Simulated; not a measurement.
# Br6Ir2, a composed functional: a self-consistent calculation at fixed positions

Program: an electronic-structure code (development build), plane waves with its own PAW datasets. The cell is strained, with displaced atoms. It was generated, and needn't be a real material.

## Input

Lengths are in Å, energies in eV and positions fractional. Keys for the starting density, mixing and convergence are left out.

```yaml
crystal:
  lattice:
    - [6.27097, 0.020374, 0.048598]
    - [3.117731, -5.426913, 0.002578]
    - [1.976999, -0.017186, -6.018237]
  atoms:
    - { symbol: Br, position: [0.426083, 0.657031, 0.24517] }
    - { symbol: Br, position: [0.922591, 0.660744, 0.76158] }
    - { symbol: Br, position: [0.585325, 0.317964, 0.77618] }
    - { symbol: Br, position: [0.077675, 0.352924, 0.227711] }
    - { symbol: Ir, position: [0.134841, 0.681185, 0.013469] }
    - { symbol: Ir, position: [0.834877, 0.332204, 0.997616] }
    - { symbol: Br, position: [0.251499, 0.96456, 0.801374] }
    - { symbol: Br, position: [0.762696, 0.017151, 0.245655] }
kpoints:
  mp_grid: { grid: [2, 2, 2], shift: [0, 0, 0] }
magnetization:
  spin_polarized: false
scf:
  occupations: { method: gaussian, width: 0.0132 }
hamiltonian:
  pseudopotentials: { kind: paw }
  xc: { exchange: pbe, correlation: pbe, exx: { coeff: 0.056 } }
basis:
  ecutwfc: 420
```

## Result

The hybrid ran on the mesh above. Its free energy and density were then corrected to a 4×4×3 mesh, by adding the change that a PBE run showed between the two meshes.

- Free energy: -40573.1592 eV per cell, -5071.6449 eV per atom (its zero depends on the PAW datasets)
- Valence electrons: 76
- k-points at the start of the run: 8
- Spin: not polarised

Electrons near each atom are the smooth valence density's integral over a sphere (radii in Å: Br 1.40, Ir 1.40). The spheres may overlap, only waves up to 11 Å⁻¹ are summed, and the values aren't ionic charges.

| Atom | Electrons |
|---|---|
| Br 1 | 6.08 |
| Br 2 | 6.18 |
| Br 3 | 6.12 |
| Br 4 | 6.25 |
| Ir 5 | 16.12 |
| Ir 6 | 16.00 |
| Br 7 | 6.25 |
| Br 8 | 6.18 |

Long-wave Fourier components of the smooth valence density, as the integral over the cell of the density times exp(-iG·r), in electrons:

| h k l | d, Å | Re | Im |
|---|---|---|---|
| 0 0 1 | 6.033 | 33.5 | -1.33 |
| 0 1 0 | 5.437 | -13.6 | 0.98 |
| 1 0 0 | 5.254 | 16.8 | 1.85 |
| 1 1 0 | 5.216 | 14.2 | 1.43 |
| 1 0 1 | 4.612 | 14.8 | -0.47 |
| 1 1 1 | 4.609 | 12.9 | -0.82 |
| 0 1 1 | 4.055 | -10.4 | 0.95 |
| 0 1 -1 | 4.023 | -10.8 | -0.95 |
| 1 0 -1 | 3.527 | 13.9 | 1.08 |
| 1 1 -1 | 3.505 | 9.41 | 0.01 |
| 1 -1 0 | 3.111 | -21.6 | -2.73 |
| 1 2 0 | 3.087 | -17.2 | -0.13 |
| 2 1 1 | 3.075 | 19.7 | 2.18 |
| 0 0 2 | 3.017 | 3.73 | 0.50 |

This state isn't known to be the ground state.
